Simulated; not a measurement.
# FeO3La, a composed functional: a self-consistent calculation at fixed positions

Program: an electronic-structure code (development build), plane waves with its own PAW datasets. The cell matches entry 1542144 of the Crystallography Open Database, at 0.994 times its volume per atom.

## Input

Lengths are in Å, energies in eV and positions fractional. Keys for the starting density, mixing and convergence are left out.

```yaml
crystal:
  lattice:
    - [3.88155862, 0.0, 0.0]
    - [0.0, 3.88155862, 0.0]
    - [0.0, 0.0, 3.88155862]
  atoms:
    - { symbol: Fe, position: [0.5, 0.5, 0.5] }
    - { symbol: O, position: [0.5, 0.5, 0.0] }
    - { symbol: O, position: [0.0, 0.5, 0.5] }
    - { symbol: O, position: [0.5, 0.0, 0.5] }
    - { symbol: La, position: [0.0, 0.0, 0.0] }
kpoints:
  mp_grid: { grid: [5, 5, 5], shift: [0.0, 0.0, 0.0] }
magnetization:
  spin_polarized: false
scf:
  occupations: { method: fermi_dirac, width: 0.0647 }
  lower_state_search: "off"
hamiltonian:
  pseudopotentials: { kind: paw }
  xc: { exchange: r2scan, correlation: pbe }
basis:
  ecutwfc: 500
```

## Result

- Free energy: -12460.0378 eV per cell, -2492.0076 eV per atom (its zero depends on the PAW datasets)
- Energy extrapolated to zero smearing: -12459.9905 eV per cell
- Valence electrons: 45
- k-points at the start of the run: 10
- Spin: not polarised

Electrons near each atom are the smooth valence density's integral over a sphere (radii in Å: Fe 1.40, O 0.95, La 1.40). The spheres may overlap, only waves up to 11 Å⁻¹ are summed, and the values aren't ionic charges.

| Atom | Electrons |
|---|---|
| Fe 1 | 16.69 |
| O 2 | 5.75 |
| O 3 | 5.75 |
| O 4 | 5.75 |
| La 5 | 8.04 |

Long-wave Fourier components of the smooth valence density, as the integral over the cell of the density times exp(-iG·r), in electrons:

| h k l | d, Å | Re | Im |
|---|---|---|---|
| 0 0 1 | 3.882 | -12.2 | 0.00 |
| 0 1 0 | 3.882 | -12.2 | 0.00 |
| 1 0 0 | 3.882 | -12.2 | 0.00 |
| 0 1 1 | 2.745 | 9.81 | 0.00 |
| 0 1 -1 | 2.745 | 9.81 | 0.00 |
| 1 0 1 | 2.745 | 9.81 | 0.00 |
| 1 0 -1 | 2.745 | 9.81 | 0.00 |
| 1 1 0 | 2.745 | 9.81 | 0.00 |
| 1 -1 0 | 2.745 | 9.81 | 0.00 |
| 1 1 1 | 2.241 | 3.35 | 0.00 |
| 1 1 -1 | 2.241 | 3.35 | 0.00 |
| 1 -1 1 | 2.241 | 3.35 | 0.00 |
| 1 -1 -1 | 2.241 | 3.35 | 0.00 |
| 0 0 2 | 1.941 | 18.0 | 0.00 |

This state isn't known to be the ground state. Spin polarisation was switched off, and a magnetic state may lie much lower.
